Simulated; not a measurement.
# Te4Pr2Se2, PBE: a self-consistent calculation at fixed positions

Program: an electronic-structure code (development build), plane waves with its own PAW datasets. The cell is strained, with displaced atoms. It was generated, and needn't be a real material.

## Input

Lengths are in Å, energies in eV and positions fractional. Keys for the starting density, mixing and convergence are left out.

```yaml
crystal:
  lattice:
    - [4.215717, -0.004424, 0.003769]
    - [2.120867, -12.317729, -0.00604]
    - [-0.003768, -0.002694, -4.199171]
  atoms:
    - { symbol: Te, position: [0.574831, 0.856142, 0.738769] }
    - { symbol: Te, position: [0.420681, 0.146083, 0.260146] }
    - { symbol: Te, position: [0.937956, 0.144647, 0.735592] }
    - { symbol: Te, position: [0.065692, 0.857384, 0.239879] }
    - { symbol: Pr, position: [0.18989, 0.64539, 0.75476] }
    - { symbol: Pr, position: [0.828815, 0.352918, 0.252914] }
    - { symbol: Se, position: [0.294002, 0.407161, 0.753185] }
    - { symbol: Se, position: [0.718041, 0.596384, 0.255981] }
kpoints:
  mp_grid: { grid: [4, 2, 4], shift: [0.0, 0.5, 0.0] }
magnetization:
  spin_polarized: false
scf:
  occupations: { method: fermi_dirac }
  lower_state_search: "off"
hamiltonian:
  pseudopotentials: { kind: paw }
  xc: pbe
basis:
  ecutwfc: 420
```

## Result

- Free energy: -52734.9565 eV per cell, -6591.8696 eV per atom (its zero depends on the PAW datasets)
- Energy extrapolated to zero smearing: -52734.4832 eV per cell
- Valence electrons: 122
- k-points at the start of the run: 16
- Spin: not polarised

Electrons near each atom are the smooth valence density's integral over a sphere (radii in Å: Te 1.40, Pr 1.40, Se 1.40). The spheres may overlap, only waves up to 11 Å⁻¹ are summed, and the values aren't ionic charges.

| Atom | Electrons |
|---|---|
| Te 1 | 14.12 |
| Te 2 | 14.13 |
| Te 3 | 14.13 |
| Te 4 | 14.12 |
| Pr 5 | 10.40 |
| Pr 6 | 10.40 |
| Se 7 | 15.12 |
| Se 8 | 15.12 |

Long-wave Fourier components of the smooth valence density, as its integral over the cell times exp(-iG·r), in electrons:

| h k l | d, Å | Re | Im |
|---|---|---|---|
| 0 1 0 | 12.316 | -2.71 | -0.04 |
| 0 2 0 | 6.158 | -7.89 | -0.12 |
| 0 0 1 | 4.199 | -2.03 | -0.03 |
| 1 1 0 | 4.157 | -2.39 | -0.48 |
| 1 0 0 | 4.154 | 1.47 | -0.71 |
| 0 3 0 | 4.105 | -22.3 | 0.92 |
| 0 1 1 | 3.976 | 0.86 | 0.98 |
| 0 1 -1 | 3.973 | -2.86 | 1.45 |
| 1 2 0 | 3.753 | 4.34 | -0.61 |
| 1 -1 0 | 3.747 | 6.08 | 0.32 |
| 0 2 1 | 3.471 | -8.75 | 2.48 |
| 0 2 -1 | 3.467 | 9.45 | 1.15 |
| 1 3 0 | 3.206 | -14.7 | 1.57 |
| 1 -2 0 | 3.200 | -11.8 | 0.06 |

This state isn't known to be the ground state.
